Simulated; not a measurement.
# Na3F3O3Mo, PBE: a self-consistent calculation at fixed positions

Program: an electronic-structure code (development build), plane waves with its own PAW datasets. The cell is strained, with displaced atoms. It was generated, and needn't be a real material.

## Input

Lengths are in Å, energies in eV and positions fractional. Keys for the starting density, mixing and convergence are left out.

```yaml
crystal:
  lattice:
    - [-0.005771, -3.252922, 4.635898]
    - [2.740022, -1.745376, -4.643201]
    - [5.872275, -0.003093, -0.009437]
  atoms:
    - { symbol: Na, position: [0.245576, 0.456526, 0.335913] }
    - { symbol: F, position: [0.822665, 0.960166, 0.684968] }
    - { symbol: F, position: [0.361408, 0.182385, 0.68211] }
    - { symbol: F, position: [0.123626, 0.478138, 0.698969] }
    - { symbol: O, position: [0.240682, 0.136546, 0.159715] }
    - { symbol: O, position: [0.698587, 0.944228, 0.17141] }
    - { symbol: O, position: [0.89901, 0.58466, 0.162138] }
    - { symbol: Mo, position: [0.007869, 0.015429, 0.99623] }
    - { symbol: Na, position: [0.716541, 0.475964, 0.798586] }
    - { symbol: Na, position: [0.513396, 0.034172, 0.464421] }
kpoints:
  mp_grid: { grid: [4, 5, 4], shift: [0.0, 0.0, 0.0] }
magnetization:
  spin_polarized: false
scf:
  occupations: { method: fermi_dirac }
  lower_state_search: "off"
hamiltonian:
  pseudopotentials: { kind: paw }
  xc: pbe
basis:
  ecutwfc: 420
```

## Result

- Free energy: -13550.9311 eV per cell, -1355.0931 eV per atom (its zero depends on the PAW datasets)
- Energy extrapolated to zero smearing: -13550.9311 eV per cell
- Valence electrons: 80
- k-points at the start of the run: 42
- Spin: not polarised

Electrons near each atom are the smooth valence density's integral over a sphere (radii in Å: Na 1.40, F 0.96, O 0.95, Mo 1.40). The spheres may overlap, only waves up to 11 Å⁻¹ are summed, and the values aren't ionic charges.

| Atom | Electrons |
|---|---|
| Na 1 | 8.39 |
| F 2 | 6.73 |
| F 3 | 6.73 |
| F 4 | 6.73 |
| O 5 | 5.80 |
| O 6 | 5.70 |
| O 7 | 5.64 |
| Mo 8 | 13.94 |
| Na 9 | 8.34 |
| Na 10 | 8.43 |

Long-wave Fourier components of the smooth valence density, as its integral over the cell times exp(-iG·r), in electrons:

| h k l | d, Å | Re | Im |
|---|---|---|---|
| 0 0 1 | 4.878 | 2.42 | 3.10 |
| 1 0 0 | 4.676 | 7.52 | -0.64 |
| 0 1 1 | 4.665 | 8.95 | -0.12 |
| 1 -1 0 | 4.638 | 10.3 | 0.56 |
| 0 1 0 | 4.092 | 8.54 | -10.1 |
| 1 -1 -1 | 4.077 | 8.64 | -8.82 |
| 1 0 1 | 4.071 | 9.78 | 8.06 |
| 1 0 -1 | 2.947 | 20.4 | 5.72 |
| 0 1 2 | 2.933 | 18.7 | -9.20 |
| 1 -1 1 | 2.925 | 19.0 | -5.38 |
| 1 1 1 | 2.849 | 15.1 | -5.61 |
| 1 -2 -1 | 2.833 | 14.9 | 1.09 |
| 2 -1 0 | 2.832 | 13.9 | 3.14 |
| 0 1 -1 | 2.519 | -1.52 | 5.88 |

This state isn't known to be the ground state.
